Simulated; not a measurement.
# AlMg3Se4, r2SCAN: a self-consistent calculation at fixed positions

Program: an electronic-structure code (development build), plane waves with its own PAW datasets. The cell is a crystal's, with a point defect. It was generated, and needn't be a real material.

## Input

Lengths are in Å, energies in eV and positions fractional. Keys for the starting density, mixing and convergence are left out.

```yaml
crystal:
  lattice:
    - [-2.804358, 2.777235, 5.354204]
    - [2.66652, -2.847089, 5.320212]
    - [2.609061, 2.685784, -0.051923]
  atoms:
    - { symbol: Al, position: [0.993453, 0.997458, 0.987517] }
    - { symbol: Mg, position: [0.999804, 0.490767, 0.487031] }
    - { symbol: Mg, position: [0.5042, 0.996062, 0.491297] }
    - { symbol: Mg, position: [0.502391, 0.489871, 0.995019] }
    - { symbol: Se, position: [0.242532, 0.255059, 0.005695] }
    - { symbol: Se, position: [0.250897, 0.751111, 0.49808] }
    - { symbol: Se, position: [0.761368, 0.237034, 0.496969] }
    - { symbol: Se, position: [0.738393, 0.754894, 0.981189] }
kpoints:
  mp_grid: { grid: [3, 3, 5], shift: [0.5, 0.5, 0.5] }
magnetization:
  spin_polarized: false
scf:
  occupations: { method: fermi_dirac }
  lower_state_search: "off"
hamiltonian:
  pseudopotentials: { kind: paw }
  xc: r2scan
total_charge: 2
basis:
  ecutwfc: 500
```

## Result

- Free energy: -28258.7497 eV per cell, -3532.3437 eV per atom (its zero depends on the PAW datasets)
- Energy extrapolated to zero smearing: -28258.6897 eV per cell
- Valence electrons: 95
- k-points at the start of the run: 23
- Spin: not polarised

Electrons near each atom are the smooth valence density's integral over a sphere (radii in Å: Al 1.40, Mg 1.40, Se 1.40). The spheres may overlap, only waves up to 11 Å⁻¹ are summed, and the values aren't ionic charges.

| Atom | Electrons |
|---|---|
| Al 1 | 1.66 |
| Mg 2 | 8.85 |
| Mg 3 | 8.87 |
| Mg 4 | 8.79 |
| Se 5 | 15.07 |
| Se 6 | 15.03 |
| Se 7 | 15.12 |
| Se 8 | 15.07 |

Long-wave Fourier components of the smooth valence density, as its integral over the cell times exp(-iG·r), in electrons:

| h k l | d, Å | Re | Im |
|---|---|---|---|
| 1 0 0 | 6.348 | -6.37 | 0.40 |
| 0 1 0 | 6.291 | -5.65 | -0.78 |
| 1 1 0 | 5.335 | -7.04 | -0.82 |
| 1 -1 0 | 3.921 | -6.88 | 4.51 |
| 0 0 1 | 3.742 | -6.94 | -0.11 |
| 0 1 -1 | 3.273 | -5.92 | -0.36 |
| 2 1 0 | 3.251 | -5.60 | -0.80 |
| 1 0 1 | 3.233 | -9.44 | -0.66 |
| 1 2 0 | 3.228 | -5.14 | -0.06 |
| 1 0 -1 | 3.214 | -6.08 | 0.37 |
| 2 0 0 | 3.174 | -22.9 | -1.51 |
| 0 1 1 | 3.162 | -9.57 | -0.26 |
| 0 2 0 | 3.146 | -22.9 | 1.89 |
| 1 1 -1 | 3.104 | -22.7 | 0.20 |

This state isn't known to be the ground state.
